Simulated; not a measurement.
# Rb3AuH, PBE with spin-orbit coupling: a self-consistent calculation at fixed positions

Program: an electronic-structure code (development build), plane waves with its own PAW datasets. The cell is a known structure type with other elements put in, at an estimated volume. It was generated, and needn't be a real material.

## Input

Lengths are in Å, energies in eV and positions fractional. Keys for the starting density, mixing and convergence are left out.

```yaml
crystal:
  lattice:
    - [5.508776, 0.0, 0.0]
    - [0.0, 5.508776, 0.0]
    - [0.0, 0.0, 5.508776]
  atoms:
    - { symbol: Rb, position: [0.5, 0.5, 0.0] }
    - { symbol: Rb, position: [0.0, 0.5, 0.5] }
    - { symbol: Rb, position: [0.5, 0.0, 0.5] }
    - { symbol: Au, position: [0.0, 0.0, 0.0] }
    - { symbol: H, position: [0.5, 0.5, 0.5] }
kpoints:
  mp_grid: { grid: [3, 3, 3], shift: [0.5, 0.5, 0.5] }
magnetization:
  noncollinear: true
  spin_orbit: true
scf:
  occupations: { method: fermi_dirac }
hamiltonian:
  pseudopotentials: { kind: paw_fr }
  xc: pbe
basis:
  ecutwfc: 420
```

## Result

- Free energy: -23006.7631 eV per cell, -4601.3526 eV per atom (its zero depends on the PAW datasets)
- Energy extrapolated to zero smearing: -23006.7300 eV per cell
- Valence electrons: 47
- k-points at the start of the run: 4
- Spin: spinor wavefunctions, with every site's spin moment under 0.01 μB

Electrons near each atom are the smooth valence density's integral over a sphere (radii in Å: Rb 1.40, Au 1.40, H 0.66). The spheres may overlap, only waves up to 11 Å⁻¹ are summed, and the values aren't ionic charges.

| Atom | Electrons |
|---|---|
| Rb 1 | 7.47 |
| Rb 2 | 7.47 |
| Rb 3 | 7.47 |
| Au 4 | 17.71 |
| H 5 | 0.64 |

Long-wave Fourier components of the smooth valence density, as its integral over the cell times exp(-iG·r), in electrons:

| h k l | d, Å | Re | Im |
|---|---|---|---|
| 0 0 1 | 5.509 | 8.64 | 0.00 |
| 0 1 0 | 5.509 | 8.64 | 0.00 |
| 1 0 0 | 5.509 | 8.64 | 0.00 |
| 0 1 1 | 3.895 | 9.79 | 0.00 |
| 0 1 -1 | 3.895 | 9.79 | 0.00 |
| 1 0 1 | 3.895 | 9.79 | 0.00 |
| 1 0 -1 | 3.895 | 9.79 | 0.00 |
| 1 1 0 | 3.895 | 9.79 | 0.00 |
| 1 -1 0 | 3.895 | 9.79 | 0.00 |
| 1 1 1 | 3.180 | 24.8 | 0.00 |
| 1 1 -1 | 3.180 | 24.8 | 0.00 |
| 1 -1 1 | 3.180 | 24.8 | 0.00 |
| 1 -1 -1 | 3.180 | 24.8 | 0.00 |
| 0 0 2 | 2.754 | 22.8 | 0.00 |

This state isn't known to be the ground state.
